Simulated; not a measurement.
# Sm2Bi2, r2SCAN: a self-consistent calculation at fixed positions

Program: an electronic-structure code (development build), plane waves with its own PAW datasets. The cell is strained, with displaced atoms. It was generated, and needn't be a real material.

## Input

Lengths are in Å, energies in eV and positions fractional. Keys for the starting density, mixing and convergence are left out.

```yaml
crystal:
  lattice:
    - [-2.930171, 6.20304, 3.058628]
    - [3.150747, 0.056818, 3.165569]
    - [3.172331, 3.204983, 0.035234]
  atoms:
    - { symbol: Sm, position: [0.003616, 0.981076, 0.031729] }
    - { symbol: Sm, position: [0.487937, 0.477347, 0.049541] }
    - { symbol: Bi, position: [0.2593, 0.729174, 0.508877] }
    - { symbol: Bi, position: [0.762023, 0.218954, 0.518243] }
kpoints:
  mp_grid: { grid: [3, 5, 5], shift: [0.0, 0.5, 0.5] }
magnetization:
  spin_polarized: false
scf:
  occupations: { method: fermi_dirac }
  lower_state_search: standard
hamiltonian:
  pseudopotentials: { kind: paw }
  xc: r2scan
basis:
  ecutwfc: 500
```

## Result

- Free energy: -41332.2103 eV per cell, -10333.0526 eV per atom (its zero depends on the PAW datasets)
- Energy extrapolated to zero smearing: -41332.0440 eV per cell
- Valence electrons: 62
- k-points at the start of the run: 38
- Spin: not polarised

Electrons near each atom are the smooth valence density's integral over a sphere (radii in Å: Sm 1.40, Bi 1.40). The spheres may overlap, only waves up to 11 Å⁻¹ are summed, and the values aren't ionic charges.

| Atom | Electrons |
|---|---|
| Sm 1 | 13.72 |
| Sm 2 | 13.72 |
| Bi 3 | 13.18 |
| Bi 4 | 13.12 |

Long-wave Fourier components of the smooth valence density, as the integral over the cell of the density times exp(-iG·r), in electrons:

| h k l | d, Å | Re | Im |
|---|---|---|---|
| 1 0 0 | 7.026 | 0.26 | -1.38 |
| 0 1 1 | 3.820 | 0.07 | 0.92 |
| 1 0 1 | 3.819 | -0.72 | 0.27 |
| 0 1 0 | 3.785 | 0.66 | -0.13 |
| 1 1 1 | 3.683 | 1.11 | -2.24 |
| 0 0 1 | 3.627 | 0.56 | -3.50 |
| 1 -1 0 | 3.595 | 1.58 | 2.24 |
| 2 0 0 | 3.513 | 1.26 | 3.55 |
| 2 0 1 | 3.137 | 33.9 | -7.23 |
| 1 1 0 | 3.120 | 34.1 | 4.38 |
| 1 -1 -1 | 3.103 | 33.8 | 0.27 |
| 2 1 1 | 2.893 | -0.28 | -0.88 |
| 1 0 -1 | 2.840 | 0.79 | -1.65 |
| 2 -1 0 | 2.823 | -0.81 | -1.19 |

This state isn't known to be the ground state. Spin polarisation was switched off, and a magnetic state may lie much lower.
